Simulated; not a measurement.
# Mn2Au, PBE: a self-consistent calculation at fixed positions

Program: an electronic-structure code (development build), plane waves with its own PAW datasets. The cell is a known structure type with other elements put in, at an estimated volume, with no exact symmetry. It was generated, and needn't be a real material.

## Input

Lengths are in Å, energies in eV and positions fractional. Keys for the starting density, mixing and convergence are left out.

```yaml
crystal:
  lattice:
    - [0.007867, 3.372861, -0.024655]
    - [3.371823, 0.007867, -0.00024]
    - [1.690153, 1.721994, -4.36283]
  atoms:
    - { symbol: Mn, position: [0.351186, 0.367248, 0.330668], spin: 2.58, spin_axis: [0.0, 0.0, 1.0] }
    - { symbol: Mn, position: [0.729881, 0.698356, 0.650745], spin: 2.58, spin_axis: [0.9385, 0.0, -0.34529] }
    - { symbol: Au, position: [0.984642, 0.001888, 0.997302] }
kpoints:
  mp_grid: { grid: [6, 6, 4], shift: [0.5, 0.5, 0.0] }
magnetization:
  noncollinear: true
  spin_orbit: false
scf:
  occupations: { method: fermi_dirac }
hamiltonian:
  pseudopotentials: { kind: paw }
  xc: pbe
basis:
  ecutwfc: 420
```

## Result

The moments were held by a constraint that the input above leaves out: spin_locking {"lock_directions": true}.

- Free energy: -20946.6892 eV per cell, -6982.2297 eV per atom (its zero depends on the PAW datasets)
- Energy extrapolated to zero smearing: -20946.6518 eV per cell
- Valence electrons: 49
- k-points at the start of the run: 72
- Spin: spinor wavefunctions
- Total spin moment of the cell: about (3.6, 0.0, 2.5) μB

Electrons near each atom are the smooth valence density's integral over a sphere (radii in Å: Mn 1.40, Au 1.40). The spheres may overlap, only waves up to 11 Å⁻¹ are summed, and the values aren't ionic charges. The spin moments are the program's own, under a smooth weight round each atom that overlaps its neighbours', so an atom can show some of a neighbour's spin and they needn't add up to the total.

| Atom | Electrons | Spin moment (x, y, z), μB |
|---|---|---|
| Mn 1 | 14.19 | 0.02, 0.00, 3.43 |
| Mn 2 | 14.18 | 3.23, 0.00, -1.17 |
| Au 3 | 17.93 | 0.07, 0.00, 0.05 |

Long-wave Fourier components of the smooth valence density, as its integral over the cell times exp(-iG·r), in electrons:

| h k l | d, Å | Re | Im |
|---|---|---|---|
| 0 0 1 | 4.350 | 1.69 | -0.52 |
| 1 0 1 | 3.160 | -0.08 | 3.84 |
| 0 1 1 | 3.144 | 2.58 | 1.50 |
| 0 1 0 | 3.144 | 1.66 | 2.07 |
| 1 0 0 | 3.129 | 4.48 | 3.17 |
| 1 1 1 | 2.390 | 25.2 | -5.93 |
| 1 -1 0 | 2.379 | 26.3 | 0.14 |
| 1 0 2 | 2.215 | 24.5 | -1.20 |
| 0 1 2 | 2.199 | 24.4 | -1.28 |
| 0 1 -1 | 2.199 | 23.9 | -4.52 |
| 1 0 -1 | 2.183 | 23.2 | -4.29 |
| 0 0 2 | 2.175 | 1.13 | -0.54 |
| 1 1 2 | 2.104 | 0.79 | 3.31 |
| 1 -1 1 | 2.096 | 1.15 | 0.88 |
